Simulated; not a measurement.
# Li2PbSiS4, PBE with spin-orbit coupling: a self-consistent calculation at fixed positions

Program: an electronic-structure code (development build), plane waves with its own PAW datasets. The cell is a known structure type with other elements put in, at an estimated volume, with no exact symmetry. It was generated, and needn't be a real material.

## Input

Lengths are in Å, energies in eV and positions fractional. Keys for the starting density, mixing and convergence are left out.

```yaml
crystal:
  lattice:
    - [-3.27604526, 3.27190025, 3.9584049]
    - [3.2707519, -3.26110251, 3.94495946]
    - [3.30309846, 3.2881557, -3.94938243]
  atoms:
    - { symbol: Li, position: [0.753441, 0.25457, 0.489817] }
    - { symbol: Li, position: [0.252453, 0.740152, 0.485199] }
    - { symbol: Pb, position: [0.52066, 0.501179, 0.016675] }
    - { symbol: Si, position: [0.997759, 0.028175, 0.981999] }
    - { symbol: S, position: [0.336036, 0.339905, 0.385824] }
    - { symbol: S, position: [0.655964, 0.016546, 0.977903] }
    - { symbol: S, position: [0.944823, 0.979793, 0.603258] }
    - { symbol: S, position: [0.038299, 0.641203, 0.010431] }
kpoints:
  mp_grid: { grid: [4, 4, 4], shift: [0.5, 0.0, 0.5] }
magnetization:
  noncollinear: true
  spin_orbit: true
scf:
  occupations: { method: gaussian, width: 0.0246 }
hamiltonian:
  pseudopotentials: { kind: paw_fr }
  xc: pbe
basis:
  ecutwfc: 420
```

## Result

- Free energy: -16605.2759 eV per cell, -2075.6595 eV per atom (its zero depends on the PAW datasets)
- Energy extrapolated to zero smearing: -16605.2759 eV per cell
- Valence electrons: 48
- k-points at the start of the run: 32
- Spin: spinor wavefunctions, with every site's spin moment under 0.01 μB

Electrons near each atom are the smooth valence density's integral over a sphere (radii in Å: Li 1.40, Pb 1.40, Si 1.40, S 1.32). The spheres may overlap, only waves up to 11 Å⁻¹ are summed, and the values aren't ionic charges.

| Atom | Electrons |
|---|---|
| Li 1 | 2.75 |
| Li 2 | 2.79 |
| Pb 3 | 11.78 |
| Si 4 | 3.97 |
| S 5 | 5.41 |
| S 6 | 5.47 |
| S 7 | 5.45 |
| S 8 | 5.26 |

Long-wave Fourier components of the smooth valence density, as its integral over the cell times exp(-iG·r), in electrons:

| h k l | d, Å | Re | Im |
|---|---|---|---|
| 1 0 -1 | 5.057 | -3.83 | 0.92 |
| 1 0 0 | 5.054 | -4.37 | 1.74 |
| 0 1 0 | 5.051 | -4.85 | -0.55 |
| 0 1 -1 | 5.041 | -5.84 | -1.36 |
| 0 0 1 | 4.663 | 9.85 | -1.11 |
| 1 -1 0 | 4.624 | 10.1 | 1.09 |
| 1 1 -1 | 3.952 | 1.03 | -0.57 |
| 1 -1 -1 | 3.287 | 4.87 | -0.25 |
| 1 -1 1 | 3.280 | 3.00 | -1.72 |
| 1 1 0 | 3.016 | 10.9 | 7.28 |
| 1 1 -2 | 3.013 | 11.7 | 8.62 |
| 2 0 -1 | 3.009 | 11.9 | -10.2 |
| 0 2 -1 | 3.000 | 11.8 | -8.15 |
| 0 1 1 | 2.762 | -7.22 | 6.08 |

This state isn't known to be the ground state.
